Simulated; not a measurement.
# Se6Mn2Ag2Au6Ho2, a composed functional: a self-consistent calculation at fixed positions

Program: an electronic-structure code (development build), plane waves with its own PAW datasets. The cell is a stack of two films. It was generated, and needn't be a real material.

## Input

Lengths are in Å, energies in eV and positions fractional. Keys for the starting density, mixing and convergence are left out.

```yaml
crystal:
  lattice:
    - [5.430002, 0.045757, 0.012145]
    - [-0.613601, -3.893159, -0.114468]
    - [0.040587, 0.515334, 18.07389]
  atoms:
    - { symbol: Se, position: [0.505286, 0.521939, 0.52918] }
    - { symbol: Se, position: [0.870445, 0.702735, 0.233703] }
    - { symbol: Mn, position: [0.68376, 0.596993, 0.090942] }
    - { symbol: Mn, position: [0.677861, 0.61819, 0.372315] }
    - { symbol: Ag, position: [0.192691, 0.856958, 0.524908] }
    - { symbol: Ag, position: [0.186044, 0.358496, 0.238201] }
    - { symbol: Se, position: [0.978225, 0.261284, 0.053976] }
    - { symbol: Se, position: [0.396251, 0.988573, 0.345446] }
    - { symbol: Se, position: [0.390822, 0.963198, 0.125508] }
    - { symbol: Se, position: [0.97766, 0.257894, 0.418187] }
    - { symbol: Au, position: [0.875912, 0.42858, 0.659362] }
    - { symbol: Au, position: [0.883951, 0.436825, 0.847865] }
    - { symbol: Au, position: [0.872589, 0.923094, 0.749157] }
    - { symbol: Au, position: [0.871482, 0.928201, 0.94838] }
    - { symbol: Au, position: [0.373936, 0.422164, 0.748368] }
    - { symbol: Au, position: [0.37532, 0.41639, 0.944027] }
    - { symbol: Ho, position: [0.382996, 0.909822, 0.658539] }
    - { symbol: Ho, position: [0.384091, 0.929853, 0.845391] }
kpoints:
  mp_grid: { grid: [4, 5, 1], shift: [0.5, 0.0, 0.5] }
magnetization:
  spin_polarized: false
scf:
  occupations: { method: fermi_dirac }
  lower_state_search: "off"
hamiltonian:
  pseudopotentials: { kind: paw }
  xc: { exchange: { b88: 0.37, pbe: 0.63 }, correlation: pbe }
basis:
  ecutwfc: 420
```

## Result

- Free energy: -157478.1703 eV per cell, -8748.7872 eV per atom (its zero depends on the PAW datasets)
- Energy extrapolated to zero smearing: -157477.2373 eV per cell
- Valence electrons: 320
- k-points at the start of the run: 10
- Spin: not polarised

Electrons near each atom are the smooth valence density's integral over a sphere (radii in Å: Se 1.40, Mn 1.40, Ag 1.40, Au 1.40, Ho 1.40). The spheres may overlap, only waves up to 11 Å⁻¹ are summed, and the values aren't ionic charges.

| Atom | Electrons |
|---|---|
| Se 1 | 15.03 |
| Se 2 | 14.92 |
| Mn 3 | 14.29 |
| Mn 4 | 14.19 |
| Ag 5 | 18.13 |
| Ag 6 | 18.03 |
| Se 7 | 15.19 |
| Se 8 | 14.90 |
| Se 9 | 14.86 |
| Se 10 | 14.83 |
| Au 11 | 17.91 |
| Au 12 | 17.97 |
| Au 13 | 18.08 |
| Au 14 | 18.01 |
| Au 15 | 18.19 |
| Au 16 | 17.85 |
| Ho 17 | 19.26 |
| Ho 18 | 19.28 |

Long-wave Fourier components of the smooth valence density, as its integral over the cell times exp(-iG·r), in electrons:

| h k l | d, Å | Re | Im |
|---|---|---|---|
| 0 0 1 | 18.051 | 10.6 | 30.7 |
| 0 0 2 | 9.026 | -18.5 | 9.79 |
| 0 0 3 | 6.017 | 2.53 | -8.06 |
| 1 0 0 | 5.357 | -0.84 | -10.8 |
| 1 0 -1 | 5.142 | 6.61 | 23.5 |
| 1 0 1 | 5.129 | 11.0 | 7.22 |
| 1 0 -2 | 4.616 | 4.64 | -0.64 |
| 1 0 2 | 4.597 | -7.83 | 5.25 |
| 0 0 4 | 4.513 | -5.73 | 5.12 |
| 1 0 -3 | 4.010 | -22.4 | 15.9 |
| 1 0 3 | 3.991 | 27.6 | 22.3 |
| 0 1 0 | 3.883 | -9.11 | 9.93 |
| 0 1 -1 | 3.842 | 4.24 | -19.9 |
| 0 1 1 | 3.752 | -0.25 | -6.50 |

This state isn't known to be the ground state.
